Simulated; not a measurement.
# Ni2Si6P8, PBE: a self-consistent calculation at fixed positions

Program: an electronic-structure code (development build), plane waves with its own PAW datasets. The cell is strained, with displaced atoms. It was generated, and needn't be a real material.

## Input

Lengths are in Å, energies in eV and positions fractional. Keys for the starting density, mixing and convergence are left out.

```yaml
crystal:
  lattice:
    - [-2.772271, 2.574928, 5.479287]
    - [5.380671, 0.047481, -0.105366]
    - [2.867233, 7.787392, -5.463157]
  atoms:
    - { symbol: Ni, position: [0.003764, 0.991938, 0.987834] }
    - { symbol: Ni, position: [0.48641, 0.981456, 0.485199] }
    - { symbol: Si, position: [0.258074, 0.519848, 0.259119] }
    - { symbol: Si, position: [0.675487, 0.508719, 0.739663] }
    - { symbol: P, position: [0.242751, 0.140204, 0.439841] }
    - { symbol: P, position: [0.650627, 0.122688, 0.914405] }
    - { symbol: P, position: [0.09115, 0.88244, 0.826563] }
    - { symbol: P, position: [0.540578, 0.897524, 0.318805] }
    - { symbol: P, position: [0.42347, 0.651813, 0.700118] }
    - { symbol: P, position: [0.961458, 0.637708, 0.202495] }
    - { symbol: P, position: [0.305028, 0.335175, 0.066107] }
    - { symbol: P, position: [0.803263, 0.360971, 0.568877] }
    - { symbol: Si, position: [0.377808, 0.769028, 0.865451] }
    - { symbol: Si, position: [0.863441, 0.753651, 0.396922] }
    - { symbol: Si, position: [0.128876, 0.28406, 0.627767] }
    - { symbol: Si, position: [0.646269, 0.22682, 0.130874] }
kpoints:
  mp_grid: { grid: [3, 4, 2], shift: [0.0, 0.0, 0.0] }
magnetization:
  spin_polarized: false
scf:
  occupations: { method: fermi_dirac }
  lower_state_search: "off"
hamiltonian:
  pseudopotentials: { kind: paw }
  xc: pbe
basis:
  ecutwfc: 420
```

## Result

- Free energy: -21538.9862 eV per cell, -1346.1866 eV per atom (its zero depends on the PAW datasets)
- Energy extrapolated to zero smearing: -21538.9116 eV per cell
- Valence electrons: 100
- k-points at the start of the run: 14
- Spin: not polarised

Electrons near each atom are the smooth valence density's integral over a sphere (radii in Å: Ni 1.38, Si 1.40, P 1.39). The spheres may overlap, only waves up to 11 Å⁻¹ are summed, and the values aren't ionic charges.

| Atom | Electrons |
|---|---|
| Ni 1 | 17.80 |
| Ni 2 | 18.34 |
| Si 3 | 3.64 |
| Si 4 | 3.58 |
| P 5 | 4.84 |
| P 6 | 4.87 |
| P 7 | 4.77 |
| P 8 | 5.21 |
| P 9 | 5.23 |
| P 10 | 4.61 |
| P 11 | 4.50 |
| P 12 | 4.67 |
| Si 13 | 4.08 |
| Si 14 | 3.29 |
| Si 15 | 3.40 |
| Si 16 | 3.42 |

Long-wave Fourier components of the smooth valence density, as its integral over the cell times exp(-iG·r), in electrons:

| h k l | d, Å | Re | Im |
|---|---|---|---|
| 0 0 1 | 9.335 | -1.04 | 0.77 |
| 1 0 0 | 5.937 | -3.58 | -4.49 |
| 1 0 -1 | 5.419 | 28.7 | -0.99 |
| 1 -1 -1 | 4.894 | 28.9 | -5.39 |
| 0 1 0 | 4.744 | 29.0 | 2.34 |
| 1 0 1 | 4.681 | 27.8 | 1.30 |
| 0 0 2 | 4.668 | 25.8 | 6.96 |
| 1 -1 0 | 4.664 | -2.46 | -1.84 |
| 0 1 1 | 4.661 | 1.24 | -1.57 |
| 1 -1 -2 | 4.066 | 0.46 | -1.35 |
| 1 0 -2 | 3.994 | -0.03 | 1.19 |
| 0 1 -1 | 3.898 | 1.50 | -0.64 |
| 0 1 2 | 3.765 | 25.6 | 7.56 |
| 1 -1 1 | 3.697 | 26.5 | 0.95 |

This state isn't known to be the ground state.
